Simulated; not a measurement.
# NiBe17O18, r2SCAN +U: a self-consistent calculation at fixed positions

Program: an electronic-structure code (development build), plane waves with its own PAW datasets. The cell is a crystal's, with a point defect. It was generated, and needn't be a real material.

## Input

Lengths are in Å, energies in eV and positions fractional. Keys for the starting density, mixing and convergence are left out.

```yaml
crystal:
  lattice:
    - [8.0721398, 0.0, 0.0]
    - [-4.0360699, 6.99067813, 0.0]
    - [0.0, 0.0, 4.34550193]
  atoms:
    - { symbol: Ni, position: [0.111111111, 0.888888889, 0.0], spin: 2.0 }
    - { symbol: Be, position: [0.111111111, 0.222222222, 0.0] }
    - { symbol: Be, position: [0.111111111, 0.555555556, 0.0] }
    - { symbol: Be, position: [0.444444444, 0.888888889, 0.0] }
    - { symbol: Be, position: [0.444444444, 0.222222222, 0.0] }
    - { symbol: Be, position: [0.444444444, 0.555555556, 0.0] }
    - { symbol: Be, position: [0.777777778, 0.888888889, 0.0] }
    - { symbol: Be, position: [0.777777778, 0.222222222, 0.0] }
    - { symbol: Be, position: [0.777777778, 0.555555556, 0.0] }
    - { symbol: Be, position: [0.222222222, 0.777777778, 0.5] }
    - { symbol: Be, position: [0.222222222, 0.111111111, 0.5] }
    - { symbol: Be, position: [0.222222222, 0.444444444, 0.5] }
    - { symbol: Be, position: [0.555555556, 0.777777778, 0.5] }
    - { symbol: Be, position: [0.555555556, 0.111111111, 0.5] }
    - { symbol: Be, position: [0.555555556, 0.444444444, 0.5] }
    - { symbol: Be, position: [0.888888889, 0.777777778, 0.5] }
    - { symbol: Be, position: [0.888888889, 0.111111111, 0.5] }
    - { symbol: Be, position: [0.888888889, 0.444444444, 0.5] }
    - { symbol: O, position: [0.111111111, 0.888888889, 0.375000586] }
    - { symbol: O, position: [0.111111111, 0.222222222, 0.379] }
    - { symbol: O, position: [0.111111111, 0.555555556, 0.379] }
    - { symbol: O, position: [0.444444444, 0.888888889, 0.379] }
    - { symbol: O, position: [0.444444444, 0.222222222, 0.379] }
    - { symbol: O, position: [0.444444444, 0.555555556, 0.379] }
    - { symbol: O, position: [0.777777778, 0.888888889, 0.379] }
    - { symbol: O, position: [0.777777778, 0.222222222, 0.379] }
    - { symbol: O, position: [0.777777778, 0.555555556, 0.379] }
    - { symbol: O, position: [0.221044792, 0.778955208, 0.880282221] }
    - { symbol: O, position: [0.221044792, 0.108756251, 0.880282221] }
    - { symbol: O, position: [0.222222222, 0.444444444, 0.879] }
    - { symbol: O, position: [0.555555556, 0.777777778, 0.879] }
    - { symbol: O, position: [0.555555556, 0.111111111, 0.879] }
    - { symbol: O, position: [0.555555556, 0.444444444, 0.879] }
    - { symbol: O, position: [0.891243749, 0.778955208, 0.880282221] }
    - { symbol: O, position: [0.888888889, 0.111111111, 0.879] }
    - { symbol: O, position: [0.888888889, 0.444444444, 0.879] }
kpoints:
  mp_grid: { grid: [3, 3, 4], shift: [0.0, 0.0, 0.5] }
magnetization:
  spin_polarized: true
scf:
  occupations: { method: gaussian, width: 0.0541 }
hamiltonian:
  pseudopotentials: { kind: paw }
  xc: r2scan
  hubbard:
    projectors: all-electron-ortho-atomic
    sites: [{ species: Ni, l: d, u_eff: 5.69 }]
basis:
  ecutwfc: 500
```

## Result

- Free energy: -17715.4872 eV per cell, -492.0969 eV per atom (its zero depends on the PAW datasets)
- Energy extrapolated to zero smearing: -17715.4872 eV per cell
- Valence electrons: 160
- k-points at the start of the run: 18 (the crystal's symmetry wasn't imposed)
- Spin: collinear
- Total spin moment of the cell: about 2.0 μB

Electrons near each atom are the smooth valence density's integral over a sphere (radii in Å: Ni 1.38, Be 1.31, O 0.95). The spheres may overlap, only waves up to 11 Å⁻¹ are summed, and the values aren't ionic charges. The spin moments are the program's own, from other spheres that don't overlap.

| Atom | Electrons | Spin moment, μB |
|---|---|---|
| Ni 1 | 21.55 | 1.46 |
| Be 2 | 4.51 | 0.00 |
| Be 3 | 4.51 | 0.00 |
| Be 4 | 4.51 | 0.00 |
| Be 5 | 4.51 | 0.00 |
| Be 6 | 4.52 | 0.00 |
| Be 7 | 4.51 | 0.00 |
| Be 8 | 4.52 | 0.00 |
| Be 9 | 4.51 | 0.00 |
| Be 10 | 4.50 | 0.00 |
| Be 11 | 4.51 | 0.00 |
| Be 12 | 4.52 | 0.00 |
| Be 13 | 4.52 | 0.00 |
| Be 14 | 4.52 | 0.00 |
| Be 15 | 4.52 | 0.00 |
| Be 16 | 4.51 | 0.00 |
| Be 17 | 4.52 | 0.00 |
| Be 18 | 4.52 | 0.00 |
| O 19 | 6.13 | 0.05 |
| O 20 | 5.99 | 0.00 |
| O 21 | 5.99 | 0.00 |
| O 22 | 5.99 | 0.00 |
| O 23 | 5.99 | 0.00 |
| O 24 | 5.99 | 0.00 |
| O 25 | 5.99 | 0.00 |
| O 26 | 5.99 | 0.00 |
| O 27 | 5.99 | 0.00 |
| O 28 | 6.14 | 0.05 |
| O 29 | 6.14 | 0.04 |
| O 30 | 5.98 | 0.00 |
| O 31 | 5.98 | 0.00 |
| O 32 | 5.98 | 0.00 |
| O 33 | 5.98 | 0.00 |
| O 34 | 6.14 | 0.05 |
| O 35 | 5.98 | 0.00 |
| O 36 | 5.98 | 0.00 |

Eigenvalues of the Hubbard occupation matrices (spin up; spin down):

- Ni 1 3d: 0.98 0.98 0.99 0.99 0.99; 0.17 0.18 0.97 0.99 0.99

Long-wave Fourier components of the smooth valence density, as its integral over the cell times exp(-iG·r), in electrons:

| h k l | d, Å | Re | Im |
|---|---|---|---|
| 0 1 0 | 6.991 | 11.8 | 9.92 |
| 1 0 0 | 6.991 | 11.9 | -9.90 |
| 1 -1 0 | 6.991 | 2.64 | -15.2 |
| 0 0 1 | 4.346 | 14.6 | -0.16 |
| 1 1 0 | 4.036 | 14.3 | 0.04 |
| 1 -2 0 | 4.036 | -7.20 | -12.4 |
| 2 -1 0 | 4.036 | -7.17 | -12.4 |
| 0 1 1 | 3.691 | 10.8 | 9.01 |
| 0 1 -1 | 3.691 | 10.7 | 9.07 |
| 1 0 1 | 3.691 | 10.7 | -9.06 |
| 1 0 -1 | 3.691 | 10.8 | -8.98 |
| 1 -1 1 | 3.691 | 2.35 | -13.9 |
| 1 -1 -1 | 3.691 | 2.48 | -13.8 |
| 0 2 0 | 3.495 | 2.49 | 13.6 |

This state isn't known to be the ground state.
